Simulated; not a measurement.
# Fe2Li2F2, a composed functional: a self-consistent calculation at fixed positions

Program: an electronic-structure code (development build), plane waves with its own PAW datasets. The cell is a known structure type with other elements put in, at an estimated volume. It was generated, and needn't be a real material.

## Input

Lengths are in Å, energies in eV and positions fractional. Keys for the starting density, mixing and convergence are left out.

```yaml
crystal:
  lattice:
    - [3.4934751, 0.0, 0.0]
    - [0.0, 3.4934751, 0.0]
    - [0.0, 0.0, 5.70067758]
  atoms:
    - { symbol: Fe, position: [0.0, 0.0, 0.0], spin: 4.0 }
    - { symbol: Fe, position: [0.5, 0.5, 0.0], spin: 4.0 }
    - { symbol: Li, position: [0.5, 0.0, 0.76], spin: 0.0 }
    - { symbol: Li, position: [0.0, 0.5, 0.24], spin: 0.0 }
    - { symbol: F, position: [0.5, 0.0, 0.24], spin: 0.0 }
    - { symbol: F, position: [0.0, 0.5, 0.76], spin: 0.0 }
kpoints:
  mp_grid: { grid: [3, 3, 2], shift: [0, 0, 0] }
magnetization:
  spin_polarized: true
scf:
  occupations: { method: gaussian, width: 0.0115 }
hamiltonian:
  pseudopotentials: { kind: paw }
  xc: { exchange: pbe, correlation: pbe, exx: { coeff: 0.083 } }
basis:
  ecutwfc: 420
```

## Result

The hybrid ran on the mesh above. Its free energy and density were then corrected to a 5×5×3 mesh, by adding the change that a PBE run showed between the two meshes.

- Free energy: -10981.1379 eV per cell, -1830.1897 eV per atom (its zero depends on the PAW datasets)
- Valence electrons: 52
- Spin: collinear
- Total spin moment of the cell: about 5.7 μB

Electrons near each atom are the smooth valence density's integral over a sphere (radii in Å: Fe 1.40, Li 1.40, F 0.96). The spheres may overlap, only waves up to 11 Å⁻¹ are summed, and the values aren't ionic charges. The spin moments are the program's own, from other spheres that don't overlap.

| Atom | Electrons | Spin moment, μB |
|---|---|---|
| Fe 1 | 15.92 | 2.75 |
| Fe 2 | 15.92 | 2.75 |
| Li 3 | 3.38 | 0.00 |
| Li 4 | 3.38 | 0.00 |
| F 5 | 6.69 | 0.13 |
| F 6 | 6.69 | 0.13 |

Long-wave Fourier components of the smooth valence density, as its integral over the cell times exp(-iG·r), in electrons:

| h k l | d, Å | Re | Im |
|---|---|---|---|
| 0 0 1 | 5.701 | 30.1 | 0.00 |
| 0 1 0 | 3.494 | 0.00 | -0.02 |
| 0 1 1 | 2.979 | 0.00 | -7.07 |
| 0 1 -1 | 2.979 | 0.00 | 7.07 |
| 1 0 1 | 2.979 | 0.00 | 7.07 |
| 1 0 -1 | 2.979 | 0.00 | -7.07 |
| 0 0 2 | 2.850 | 8.36 | 0.00 |
| 1 1 0 | 2.470 | 7.19 | 0.00 |
| 1 -1 0 | 2.470 | 7.19 | 0.00 |
| 1 1 1 | 2.267 | 18.0 | 0.00 |
| 1 1 -1 | 2.267 | 18.1 | 0.00 |
| 1 -1 1 | 2.267 | 18.1 | 0.00 |
| 1 -1 -1 | 2.267 | 18.0 | 0.00 |
| 0 1 2 | 2.208 | 0.00 | -0.37 |

This state isn't known to be the ground state.
